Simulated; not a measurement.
# ScCs2Cl6, PBE: a self-consistent calculation at fixed positions

Program: an electronic-structure code (development build), plane waves with its own PAW datasets. The cell is a known structure type with other elements put in, then strained and with its atoms displaced. It was generated, and needn't be a real material.

## Input

Lengths are in Å, energies in eV and positions fractional. Keys for the starting density, mixing and convergence are left out.

```yaml
crystal:
  lattice:
    - [0.21616, 5.536567, 5.375814]
    - [5.308937, 0.184946, 5.407029]
    - [5.379389, 5.638234, 0.114494]
  atoms:
    - { symbol: Sc, position: [0.002954, 0.001134, 0.998938] }
    - { symbol: Cs, position: [0.256625, 0.247231, 0.252237] }
    - { symbol: Cs, position: [0.742893, 0.752303, 0.752171] }
    - { symbol: Cl, position: [0.762695, 0.227363, 0.244154] }
    - { symbol: Cl, position: [0.23842, 0.768017, 0.231604] }
    - { symbol: Cl, position: [0.244504, 0.775122, 0.749898] }
    - { symbol: Cl, position: [0.766463, 0.217345, 0.775187] }
    - { symbol: Cl, position: [0.226621, 0.242896, 0.766916] }
    - { symbol: Cl, position: [0.747034, 0.762755, 0.243455] }
kpoints:
  mp_grid: { grid: [3, 3, 3], shift: [0.0, 0.0, 0.5] }
magnetization:
  spin_polarized: false
scf:
  occupations: { method: fermi_dirac }
  lower_state_search: "off"
hamiltonian:
  pseudopotentials: { kind: paw }
  xc: pbe
basis:
  ecutwfc: 420
```

## Result

- Free energy: -19970.7425 eV per cell, -2218.9714 eV per atom (its zero depends on the PAW datasets)
- Energy extrapolated to zero smearing: -19970.5982 eV per cell
- Valence electrons: 71
- k-points at the start of the run: 14
- Spin: not polarised

Electrons near each atom are the smooth valence density's integral over a sphere (radii in Å: Sc 1.40, Cs 1.40, Cl 1.28). The spheres may overlap, only waves up to 11 Å⁻¹ are summed, and the values aren't ionic charges.

| Atom | Electrons |
|---|---|
| Sc 1 | 9.50 |
| Cs 2 | 6.68 |
| Cs 3 | 6.68 |
| Cl 4 | 6.16 |
| Cl 5 | 6.16 |
| Cl 6 | 6.16 |
| Cl 7 | 6.16 |
| Cl 8 | 6.17 |
| Cl 9 | 6.13 |

Long-wave Fourier components of the smooth valence density, as its integral over the cell times exp(-iG·r), in electrons:

| h k l | d, Å | Re | Im |
|---|---|---|---|
| 1 1 1 | 6.378 | 12.4 | -0.17 |
| 0 0 1 | 6.197 | 11.9 | 0.00 |
| 0 1 0 | 6.095 | 13.8 | 0.00 |
| 1 0 0 | 6.041 | 11.0 | -0.14 |
| 1 0 1 | 5.489 | 8.31 | 1.00 |
| 1 1 0 | 5.332 | 8.06 | -1.00 |
| 0 1 1 | 5.229 | 8.20 | -0.27 |
| 1 1 2 | 3.890 | 7.37 | -0.27 |
| 2 1 1 | 3.852 | 7.21 | -1.70 |
| 0 1 -1 | 3.797 | 7.35 | -0.95 |
| 1 2 1 | 3.785 | 7.25 | 0.25 |
| 1 -1 0 | 3.689 | 7.13 | 1.49 |
| 1 0 -1 | 3.684 | 6.86 | -0.66 |
| 2 1 2 | 3.359 | 4.83 | -0.11 |

This state isn't known to be the ground state.
